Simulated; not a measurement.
# KTbS2, a composed functional: a self-consistent calculation at fixed positions

Program: an electronic-structure code (development build), plane waves with its own PAW datasets. The cell matches entry 2020011 of the Crystallography Open Database, at 1.043 times its volume per atom.

## Input

Lengths are in Å, energies in eV and positions fractional. Keys for the starting density, mixing and convergence are left out.

```yaml
crystal:
  lattice:
    - [4.109912, 0.0, 0.0]
    - [-2.054956, 3.559293, 0.0]
    - [-2.054956, 1.186431, 7.398714]
  atoms:
    - { symbol: K, position: [0.0, 0.0, 0.0] }
    - { symbol: Tb, position: [0.5, 0.5, 0.5] }
    - { symbol: S, position: [0.23463, 0.76537, 0.70389] }
    - { symbol: S, position: [0.76537, 0.23463, 0.29611] }
kpoints:
  mp_grid: { grid: [5, 5, 3], shift: [0.0, 0.0, 0.0] }
magnetization:
  spin_polarized: false
scf:
  occupations: { method: fermi_dirac }
  lower_state_search: "off"
hamiltonian:
  pseudopotentials: { kind: paw }
  xc: { exchange: { pbe: 0.45, rpbe: 0.55 }, correlation: pbe }
basis:
  ecutwfc: 420
```

## Result

- Free energy: -13299.8445 eV per cell, -3324.9611 eV per atom (its zero depends on the PAW datasets)
- Energy extrapolated to zero smearing: -13299.4401 eV per cell
- Valence electrons: 40
- k-points at the start of the run: 24
- Spin: not polarised

Electrons near each atom are the smooth valence density's integral over a sphere (radii in Å: K 1.40, Tb 1.40, S 1.32). The spheres may overlap, only waves up to 11 Å⁻¹ are summed, and the values aren't ionic charges.

| Atom | Electrons |
|---|---|
| K 1 | 7.85 |
| Tb 2 | 16.77 |
| S 3 | 5.34 |
| S 4 | 5.34 |

Long-wave Fourier components of the smooth valence density, as its integral over the cell times exp(-iG·r), in electrons:

| h k l | d, Å | Re | Im |
|---|---|---|---|
| 0 0 1 | 7.399 | -12.3 | 0.00 |
| 0 0 2 | 3.699 | 13.2 | 0.00 |
| 1 -1 -1 | 3.514 | -6.47 | 0.00 |
| 0 1 0 | 3.514 | -6.47 | 0.00 |
| 1 0 0 | 3.514 | -6.47 | 0.00 |
| 1 0 -1 | 3.389 | 11.8 | 0.00 |
| 1 -1 0 | 3.389 | 11.8 | 0.00 |
| 0 1 1 | 3.389 | 11.8 | 0.00 |
| 1 -1 -2 | 2.996 | 21.6 | 0.00 |
| 0 1 -1 | 2.996 | 21.6 | 0.00 |
| 1 0 1 | 2.996 | 21.6 | 0.00 |
| 0 1 2 | 2.777 | -4.09 | 0.00 |
| 1 0 -2 | 2.777 | -4.09 | 0.00 |
| 1 -1 1 | 2.777 | -4.09 | 0.00 |

This state isn't known to be the ground state.
